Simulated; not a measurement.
# Na6P2S8, r2SCAN: a self-consistent calculation at fixed positions

Program: an electronic-structure code (development build), plane waves with its own PAW datasets. The cell is disordered. It was generated, and needn't be a real material.

## Input

Lengths are in Å, energies in eV and positions fractional. Keys for the starting density, mixing and convergence are left out.

```yaml
crystal:
  lattice:
    - [7.857556, -0.962698, 0.145131]
    - [0.086361, 6.017222, 0.052727]
    - [0.654438, 0.530583, 7.442603]
  atoms:
    - { symbol: Na, position: [0.623201, 0.810307, 0.016975] }
    - { symbol: Na, position: [0.24168, 0.963786, 0.101726] }
    - { symbol: Na, position: [0.736166, 0.238059, 0.713105] }
    - { symbol: Na, position: [0.65447, 0.735894, 0.555487] }
    - { symbol: Na, position: [0.146753, 0.435761, 0.246449] }
    - { symbol: Na, position: [0.36753, 0.435268, 0.84991] }
    - { symbol: P, position: [0.896459, 0.749574, 0.236851] }
    - { symbol: P, position: [0.993844, 0.976595, 0.84264] }
    - { symbol: S, position: [0.102533, 0.311668, 0.628745] }
    - { symbol: S, position: [0.53087, 0.279123, 0.157419] }
    - { symbol: S, position: [0.907771, 0.566206, 0.919435] }
    - { symbol: S, position: [0.401272, 0.300498, 0.47075] }
    - { symbol: S, position: [0.860386, 0.185794, 0.083762] }
    - { symbol: S, position: [0.051905, 0.711874, 0.610263] }
    - { symbol: S, position: [0.957643, 0.042868, 0.444404] }
    - { symbol: S, position: [0.337541, 0.887696, 0.463965] }
kpoints:
  mp_grid: { grid: [3, 3, 3], shift: [0.5, 0.5, 0.5] }
magnetization:
  spin_polarized: false
scf:
  occupations: { method: fermi_dirac }
  lower_state_search: "off"
hamiltonian:
  pseudopotentials: { kind: paw }
  xc: r2scan
basis:
  ecutwfc: 500
```

## Result

- Free energy: -17696.1908 eV per cell, -1106.0119 eV per atom (its zero depends on the PAW datasets)
- Energy extrapolated to zero smearing: -17696.0856 eV per cell
- Valence electrons: 112
- k-points at the start of the run: 14
- Spin: not polarised

Electrons near each atom are the smooth valence density's integral over a sphere (radii in Å: Na 1.40, P 1.39, S 1.32). The spheres may overlap, only waves up to 11 Å⁻¹ are summed, and the values aren't ionic charges.

| Atom | Electrons |
|---|---|
| Na 1 | 8.24 |
| Na 2 | 8.28 |
| Na 3 | 8.25 |
| Na 4 | 8.23 |
| Na 5 | 8.27 |
| Na 6 | 8.23 |
| P 7 | 4.19 |
| P 8 | 4.31 |
| S 9 | 5.26 |
| S 10 | 5.13 |
| S 11 | 5.23 |
| S 12 | 5.09 |
| S 13 | 5.14 |
| S 14 | 5.17 |
| S 15 | 5.23 |
| S 16 | 5.10 |

Long-wave Fourier components of the smooth valence density, as its integral over the cell times exp(-iG·r), in electrons:

| h k l | d, Å | Re | Im |
|---|---|---|---|
| 1 0 0 | 7.828 | 6.21 | -0.37 |
| 0 0 1 | 7.424 | 2.07 | 1.19 |
| 0 1 0 | 5.958 | 0.21 | -2.57 |
| 1 0 1 | 5.696 | -12.3 | 1.52 |
| 1 0 -1 | 5.122 | 7.81 | 3.37 |
| 1 -1 0 | 5.030 | 8.87 | 5.19 |
| 0 1 1 | 4.871 | 2.85 | -7.01 |
| 1 1 0 | 4.497 | -4.37 | 3.89 |
| 0 1 -1 | 4.451 | -1.84 | 5.33 |
| 1 -1 -1 | 4.183 | 0.90 | -3.49 |
| 1 -1 1 | 4.146 | -4.64 | -0.03 |
| 1 1 1 | 4.089 | -1.80 | 8.11 |
| 2 0 0 | 3.914 | -5.38 | -4.51 |
| 0 0 2 | 3.712 | 6.85 | -12.9 |

This state isn't known to be the ground state.
